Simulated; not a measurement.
# Eu2As2O8, PBE: a self-consistent calculation at fixed positions

Program: an electronic-structure code (development build), plane waves with its own PAW datasets. The cell is a slab in vacuum. It was generated, and needn't be a real material.

## Input

Lengths are in Å, energies in eV and positions fractional. Keys for the starting density, mixing and convergence are left out.

```yaml
crystal:
  lattice:
    - [5.838186, 0.0, 0.0]
    - [-1.6551, -5.50128, 0.0]
    - [0.0, 0.0, 16.539784]
  atoms:
    - { symbol: Eu, position: [0.800396, 0.697258, 0.032854] }
    - { symbol: Eu, position: [0.665582, 0.874216, 0.246036] }
    - { symbol: As, position: [0.427468, 0.087974, 0.10805] }
    - { symbol: As, position: [0.034412, 0.479562, 0.172006] }
    - { symbol: O, position: [0.173459, 0.992167, 0.056831] }
    - { symbol: O, position: [0.872517, 0.654213, 0.180753] }
    - { symbol: O, position: [0.52772, 0.333645, 0.058336] }
    - { symbol: O, position: [0.062404, 0.450314, 0.078032] }
    - { symbol: O, position: [0.323086, 0.598583, 0.223787] }
    - { symbol: O, position: [0.41003, 0.117858, 0.201796] }
    - { symbol: O, position: [0.939773, 0.23248, 0.223917] }
    - { symbol: O, position: [0.603699, 0.910068, 0.103789] }
kpoints:
  mp_grid: { grid: [3, 3, 1], shift: [0.0, 0.5, 0.0] }
magnetization:
  spin_polarized: false
scf:
  occupations: { method: fermi_dirac }
  lower_state_search: "off"
hamiltonian:
  pseudopotentials: { kind: paw }
  xc: pbe
basis:
  ecutwfc: 420
```

## Result

- Free energy: -31771.2877 eV per cell, -2647.6073 eV per atom (its zero depends on the PAW datasets)
- Energy extrapolated to zero smearing: -31770.4527 eV per cell
- Valence electrons: 112
- k-points at the start of the run: 5
- Spin: not polarised

Electrons near each atom are the smooth valence density's integral over a sphere (radii in Å: Eu 1.40, As 1.40, O 0.95). The spheres may overlap, only waves up to 11 Å⁻¹ are summed, and the values aren't ionic charges.

| Atom | Electrons |
|---|---|
| Eu 1 | 14.73 |
| Eu 2 | 14.81 |
| As 3 | 18.04 |
| As 4 | 17.68 |
| O 5 | 5.78 |
| O 6 | 5.96 |
| O 7 | 5.89 |
| O 8 | 5.87 |
| O 9 | 5.65 |
| O 10 | 5.89 |
| O 11 | 5.86 |
| O 12 | 5.88 |

Long-wave Fourier components of the smooth valence density, as its integral over the cell times exp(-iG·r), in electrons:

| h k l | d, Å | Re | Im |
|---|---|---|---|
| 0 0 1 | 16.540 | 62.5 | -75.9 |
| 0 0 2 | 8.270 | -12.2 | -62.3 |
| 1 0 0 | 5.591 | -1.97 | 11.4 |
| 0 0 3 | 5.513 | -19.7 | -10.3 |
| 0 1 0 | 5.501 | 2.51 | 9.16 |
| 1 0 1 | 5.296 | 5.70 | 6.35 |
| 1 0 -1 | 5.296 | -5.93 | 2.68 |
| 0 1 1 | 5.220 | 3.58 | 1.03 |
| 0 1 -1 | 5.220 | -4.76 | 6.40 |
| 1 -1 0 | 4.647 | -8.89 | -2.93 |
| 1 0 2 | 4.632 | -2.56 | 0.09 |
| 1 0 -2 | 4.632 | 2.06 | -0.62 |
| 0 1 2 | 4.580 | -4.09 | 0.75 |
| 0 1 -2 | 4.580 | 1.63 | -0.24 |

This state isn't known to be the ground state.
